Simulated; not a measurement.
# Al3As9, a composed functional: a self-consistent calculation at fixed positions

Program: an electronic-structure code (development build), plane waves with its own PAW datasets. The cell is a known structure type with other elements put in, at an estimated volume. It was generated, and needn't be a real material.

## Input

Lengths are in Å, energies in eV and positions fractional. Keys for the starting density, mixing and convergence are left out.

```yaml
crystal:
  lattice:
    - [5.885818, 0.0, 0.0]
    - [-2.942909, 5.097274, 0.0]
    - [0.0, 0.0, 7.461737]
  atoms:
    - { symbol: Al, position: [0.0, 0.0, 0.0] }
    - { symbol: Al, position: [0.3333, 0.6667, 0.667] }
    - { symbol: Al, position: [0.6667, 0.3333, 0.333] }
    - { symbol: As, position: [0.667, 0.667, 0.5] }
    - { symbol: As, position: [0.333, 0.0, 0.5] }
    - { symbol: As, position: [0.0, 0.333, 0.5] }
    - { symbol: As, position: [0.167, 0.833, 0.167] }
    - { symbol: As, position: [0.167, 0.334, 0.167] }
    - { symbol: As, position: [0.666, 0.833, 0.167] }
    - { symbol: As, position: [0.833, 0.167, 0.833] }
    - { symbol: As, position: [0.334, 0.167, 0.833] }
    - { symbol: As, position: [0.833, 0.666, 0.833] }
kpoints:
  mp_grid: { grid: [4, 4, 3], shift: [0.0, 0.0, 0.0] }
magnetization:
  spin_polarized: false
scf:
  occupations: { method: fermi_dirac }
  lower_state_search: "off"
hamiltonian:
  pseudopotentials: { kind: paw }
  xc: { exchange: r2scan, correlation: pbesol }
basis:
  ecutwfc: 500
```

## Result

- Free energy: -45447.2692 eV per cell, -3787.2724 eV per atom (its zero depends on the PAW datasets)
- Energy extrapolated to zero smearing: -45447.1797 eV per cell
- Valence electrons: 144
- k-points at the start of the run: 17
- Spin: not polarised

Electrons near each atom are the smooth valence density's integral over a sphere (radii in Å: Al 1.40, As 1.40). The spheres may overlap, only waves up to 11 Å⁻¹ are summed, and the values aren't ionic charges.

| Atom | Electrons |
|---|---|
| Al 1 | 4.56 |
| Al 2 | 2.36 |
| Al 3 | 2.36 |
| As 4 | 14.23 |
| As 5 | 14.23 |
| As 6 | 14.23 |
| As 7 | 14.16 |
| As 8 | 14.16 |
| As 9 | 14.16 |
| As 10 | 14.16 |
| As 11 | 14.16 |
| As 12 | 14.16 |

Long-wave Fourier components of the smooth valence density, as its integral over the cell times exp(-iG·r), in electrons:

| h k l | d, Å | Re | Im |
|---|---|---|---|
| 0 0 1 | 7.462 | -0.21 | 0.00 |
| 1 0 0 | 5.097 | 12.8 | 0.00 |
| 0 1 0 | 5.097 | 12.8 | 0.00 |
| 1 -1 0 | 5.097 | 12.8 | 0.00 |
| 1 0 1 | 4.209 | -8.31 | 0.00 |
| 1 0 -1 | 4.209 | 24.2 | 0.00 |
| 0 1 1 | 4.209 | 24.2 | 0.00 |
| 0 1 -1 | 4.209 | -8.31 | 0.00 |
| 1 -1 1 | 4.209 | 24.2 | 0.00 |
| 1 -1 -1 | 4.209 | -8.31 | 0.00 |
| 0 0 2 | 3.731 | 0.41 | 0.00 |
| 1 0 2 | 3.011 | -20.3 | 0.00 |
| 1 0 -2 | 3.011 | 11.9 | 0.00 |
| 0 1 2 | 3.011 | 11.9 | 0.00 |

This state isn't known to be the ground state.
